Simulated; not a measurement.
# Co2, a composed functional: a self-consistent calculation at fixed positions

Program: an electronic-structure code (development build), plane waves with its own PAW datasets. The cell is a known structure type with other elements put in, then strained and with its atoms displaced. It was generated, and needn't be a real material.

## Input

Lengths are in Å, energies in eV and positions fractional. Keys for the starting density, mixing and convergence are left out.

```yaml
crystal:
  lattice:
    - [2.818154, -0.010601, -0.028941]
    - [-0.010601, 2.72669, 0.030575]
    - [-0.028941, 0.030575, 2.733168]
  atoms:
    - { symbol: Co, position: [0.953025, 0.991663, 0.06146] }
    - { symbol: Co, position: [0.487743, 0.507209, 0.475587] }
kpoints:
  mp_grid: { grid: [4, 4, 4], shift: [0, 0, 0] }
magnetization:
  spin_polarized: false
scf:
  occupations: { method: fermi_dirac }
hamiltonian:
  pseudopotentials: { kind: paw }
  xc: { preset: r2scan0, exx: 0.383 }
basis:
  ecutwfc: 500
```

## Result

The hybrid ran on the mesh above. Its free energy and density were then corrected to a 6×7×7 mesh, by adding the change that an r2SCAN run showed between the two meshes.

- Free energy: -10249.7493 eV per cell, -5124.8747 eV per atom (its zero depends on the PAW datasets)
- Valence electrons: 34
- k-points at the start of the run: 36
- Spin: not polarised

Electrons near each atom are the smooth valence density's integral over a sphere (radii in Å: Co 1.39). The spheres may overlap, only waves up to 11 Å⁻¹ are summed, and the values aren't ionic charges.

| Atom | Electrons |
|---|---|
| Co 1 | 17.18 |
| Co 2 | 17.18 |

Long-wave Fourier components of the smooth valence density, as its integral over the cell times exp(-iG·r), in electrons:

| h k l | d, Å | Re | Im |
|---|---|---|---|
| 1 0 0 | 2.818 | -0.50 | 2.65 |
| 0 0 1 | 2.732 | -0.75 | -6.43 |
| 0 1 0 | 2.726 | 0.00 | 1.19 |
| 1 0 -1 | 1.982 | 16.9 | 5.27 |
| 1 -1 0 | 1.966 | 18.6 | 3.43 |
| 1 1 0 | 1.952 | 18.2 | 3.49 |
| 0 1 1 | 1.952 | 18.1 | -2.06 |
| 1 0 1 | 1.942 | 18.4 | 1.29 |
| 0 1 -1 | 1.909 | 17.3 | 2.08 |
| 1 -1 -1 | 1.620 | -1.48 | 4.80 |
| 1 1 1 | 1.589 | 0.12 | -1.69 |
| 1 1 -1 | 1.587 | -1.89 | 5.97 |
| 1 -1 1 | 1.573 | 0.21 | -3.11 |
| 2 0 0 | 1.409 | 12.1 | 4.72 |

A later search on this cell and these settings reached a state 407 meV per atom lower, so the state above isn't the ground state.
